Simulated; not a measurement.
# Ni2Si2Ca, PBE with spin-orbit coupling: a self-consistent calculation at fixed positions

Program: an electronic-structure code (development build), plane waves with its own PAW datasets. The cell matches entry 1521052 of the Crystallography Open Database, at 1.027 times its volume per atom.

## Input

Lengths are in Å, energies in eV and positions fractional. Keys for the starting density, mixing and convergence are left out.

```yaml
crystal:
  lattice:
    - [0.0, 4.022304, 0.0]
    - [4.022304, 0.0, 0.0]
    - [2.011152, 2.011152, -4.878821]
  atoms:
    - { symbol: Ni, position: [0.25, 0.75, 0.5], spin: 2, spin_axis: [0.35612, 0.35612, -0.86392] }
    - { symbol: Ni, position: [0.75, 0.25, 0.5], spin: 2, spin_axis: [0.35612, 0.35612, -0.86392] }
    - { symbol: Si, position: [0.3711, 0.3711, 0.2578] }
    - { symbol: Si, position: [0.6289, 0.6289, 0.7422] }
    - { symbol: Ca, position: [0.0, 0.0, 0.0] }
kpoints:
  mp_grid: { grid: [5, 5, 4], shift: [0.5, 0.5, 0.0] }
magnetization:
  noncollinear: true
  spin_orbit: true
scf:
  occupations: { method: fermi_dirac }
hamiltonian:
  pseudopotentials: { kind: paw_fr }
  xc: pbe
basis:
  ecutwfc: 420
```

## Result

- Free energy: -14771.8240 eV per cell, -2954.3648 eV per atom (its zero depends on the PAW datasets)
- Energy extrapolated to zero smearing: -14771.7617 eV per cell
- Valence electrons: 54
- k-points at the start of the run: 33
- Spin: spinor wavefunctions, with every site's spin moment under 0.01 μB

Electrons near each atom are the smooth valence density's integral over a sphere (radii in Å: Ni 1.38, Si 1.40, Ca 1.40). The spheres may overlap, only waves up to 11 Å⁻¹ are summed, and the values aren't ionic charges.

| Atom | Electrons |
|---|---|
| Ni 1 | 17.83 |
| Ni 2 | 17.83 |
| Si 3 | 3.58 |
| Si 4 | 3.58 |
| Ca 5 | 8.53 |

Long-wave Fourier components of the smooth valence density, as its integral over the cell times exp(-iG·r), in electrons:

| h k l | d, Å | Re | Im |
|---|---|---|---|
| 0 0 1 | 4.879 | -24.7 | 0.00 |
| 0 1 0 | 3.719 | 4.20 | 0.00 |
| 0 1 1 | 3.719 | 4.20 | 0.00 |
| 1 0 0 | 3.719 | 4.20 | 0.00 |
| 1 0 1 | 3.719 | 4.20 | 0.00 |
| 1 1 1 | 2.844 | -19.4 | 0.00 |
| 1 -1 0 | 2.844 | -19.4 | 0.00 |
| 0 1 2 | 2.529 | 5.63 | 0.00 |
| 0 1 -1 | 2.529 | 5.63 | 0.00 |
| 1 0 2 | 2.529 | 5.63 | 0.00 |
| 1 0 -1 | 2.529 | 5.63 | 0.00 |
| 1 1 0 | 2.457 | 28.9 | 0.00 |
| 1 1 2 | 2.457 | 28.9 | 0.00 |
| 1 -1 1 | 2.457 | 28.9 | 0.00 |

This state isn't known to be the ground state.
